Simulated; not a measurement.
# Os4Co2, PBEsol: a self-consistent calculation at fixed positions

Program: an electronic-structure code (development build), plane waves with its own PAW datasets. The cell is a known structure type with other elements put in, then strained and with its atoms displaced. It was generated, and needn't be a real material.

## Input

Lengths are in Å, energies in eV and positions fractional. Keys for the starting density, mixing and convergence are left out.

```yaml
crystal:
  lattice:
    - [-0.098945, 3.348129, 3.35677]
    - [3.324894, -0.045605, 3.30343]
    - [3.272454, 3.242349, 0.006835]
  atoms:
    - { symbol: Os, position: [0.636352, 0.626494, 0.620808] }
    - { symbol: Os, position: [0.132991, 0.614857, 0.617016] }
    - { symbol: Os, position: [0.624947, 0.629234, 0.104677] }
    - { symbol: Os, position: [0.628801, 0.106864, 0.631503] }
    - { symbol: Co, position: [0.006642, 0.996174, 0.990832] }
    - { symbol: Co, position: [0.243739, 0.268422, 0.246083] }
kpoints:
  mp_grid: { grid: [5, 5, 5], shift: [0.5, 0.0, 0.5] }
magnetization:
  spin_polarized: false
scf:
  occupations: { method: fermi_dirac }
  lower_state_search: "off"
hamiltonian:
  pseudopotentials: { kind: paw }
  xc: pbesol
basis:
  ecutwfc: 420
```

## Result

- Free energy: -55180.3845 eV per cell, -9196.7307 eV per atom (its zero depends on the PAW datasets)
- Energy extrapolated to zero smearing: -55180.2186 eV per cell
- Valence electrons: 98
- k-points at the start of the run: 63
- Spin: not polarised

Electrons near each atom are the smooth valence density's integral over a sphere (radii in Å: Os 1.40, Co 1.39). The spheres may overlap, only waves up to 11 Å⁻¹ are summed, and the values aren't ionic charges.

| Atom | Electrons |
|---|---|
| Os 1 | 16.28 |
| Os 2 | 16.02 |
| Os 3 | 16.31 |
| Os 4 | 16.17 |
| Co 5 | 16.86 |
| Co 6 | 16.84 |

Long-wave Fourier components of the smooth valence density, as its integral over the cell times exp(-iG·r), in electrons:

| h k l | d, Å | Re | Im |
|---|---|---|---|
| 1 0 0 | 3.945 | -0.97 | 1.66 |
| 0 1 0 | 3.862 | -2.75 | 2.94 |
| 1 1 1 | 3.793 | 1.20 | -3.21 |
| 0 0 1 | 3.782 | -0.66 | 3.25 |
| 0 1 1 | 3.345 | -0.44 | 2.28 |
| 1 1 0 | 3.326 | -2.10 | 0.80 |
| 1 0 1 | 3.315 | -2.38 | -0.68 |
| 1 -1 0 | 2.410 | 22.1 | 2.53 |
| 1 0 -1 | 2.374 | 21.9 | 0.12 |
| 2 1 1 | 2.369 | 21.9 | 1.51 |
| 1 2 1 | 2.343 | 21.6 | -0.43 |
| 0 1 -1 | 2.328 | 21.6 | -2.02 |
| 1 1 2 | 2.303 | 21.5 | 0.25 |
| 1 -1 -1 | 2.051 | 16.9 | 14.9 |

This state isn't known to be the ground state.
